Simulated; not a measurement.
# Se2CrCu, B3LYP: a self-consistent calculation at fixed positions

Program: an electronic-structure code (development build), plane waves with its own PAW datasets. The cell is strained, with displaced atoms. It was generated, and needn't be a real material.

## Input

Lengths are in Å, energies in eV and positions fractional. Keys for the starting density, mixing and convergence are left out.

```yaml
crystal:
  lattice:
    - [3.684003, -0.000946, -0.004913]
    - [-1.842821, 3.190746, 0.00198]
    - [-1.850903, 1.062931, 6.473697]
  atoms:
    - { symbol: Se, position: [0.297795, 0.760226, 0.787072] }
    - { symbol: Cr, position: [0.006073, 0.01644, 0.003969] }
    - { symbol: Cu, position: [0.154699, 0.867687, 0.422507] }
    - { symbol: Se, position: [0.713222, 0.256673, 0.21874] }
kpoints:
  mp_grid: { grid: [3, 3, 2], shift: [0, 0, 0] }
magnetization:
  spin_polarized: false
scf:
  occupations: { method: fermi_dirac }
hamiltonian:
  pseudopotentials: { kind: paw }
  xc: b3lyp
basis:
  ecutwfc: 420
```

## Result

The hybrid ran on the mesh above. Its free energy and density were then corrected to a 6×6×3 mesh, by adding the change that a BLYP run showed between the two meshes.

- Free energy: -20973.4221 eV per cell, -5243.3555 eV per atom (its zero depends on the PAW datasets)
- Valence electrons: 65
- k-points at the start of the run: 10
- Spin: not polarised

Electrons near each atom are the smooth valence density's integral over a sphere (radii in Å: Se 1.40, Cr 1.40, Cu 1.40). The spheres may overlap, only waves up to 11 Å⁻¹ are summed, and the values aren't ionic charges.

| Atom | Electrons |
|---|---|
| Se 1 | 15.16 |
| Cr 2 | 13.31 |
| Cu 3 | 18.60 |
| Se 4 | 15.29 |

Long-wave Fourier components of the smooth valence density, as its integral over the cell times exp(-iG·r), in electrons:

| h k l | d, Å | Re | Im |
|---|---|---|---|
| 0 0 1 | 6.471 | 3.10 | -8.70 |
| 0 0 2 | 3.236 | -2.48 | 12.8 |
| 1 -1 -1 | 3.150 | 20.3 | 12.1 |
| 0 1 0 | 3.148 | 19.9 | 10.0 |
| 1 0 0 | 3.146 | 12.1 | -12.5 |
| 1 0 -1 | 3.033 | -14.2 | 14.8 |
| 0 1 1 | 3.030 | -15.7 | -13.9 |
| 1 -1 0 | 3.030 | -15.2 | -14.1 |
| 1 -1 -2 | 2.669 | 15.4 | -2.82 |
| 0 1 -1 | 2.666 | 15.2 | -6.00 |
| 1 0 1 | 2.663 | 14.1 | 4.94 |
| 1 0 -2 | 2.468 | 0.11 | -12.2 |
| 0 1 2 | 2.465 | -3.09 | 12.3 |
| 1 -1 1 | 2.463 | -3.77 | 13.1 |

This state isn't known to be the ground state.
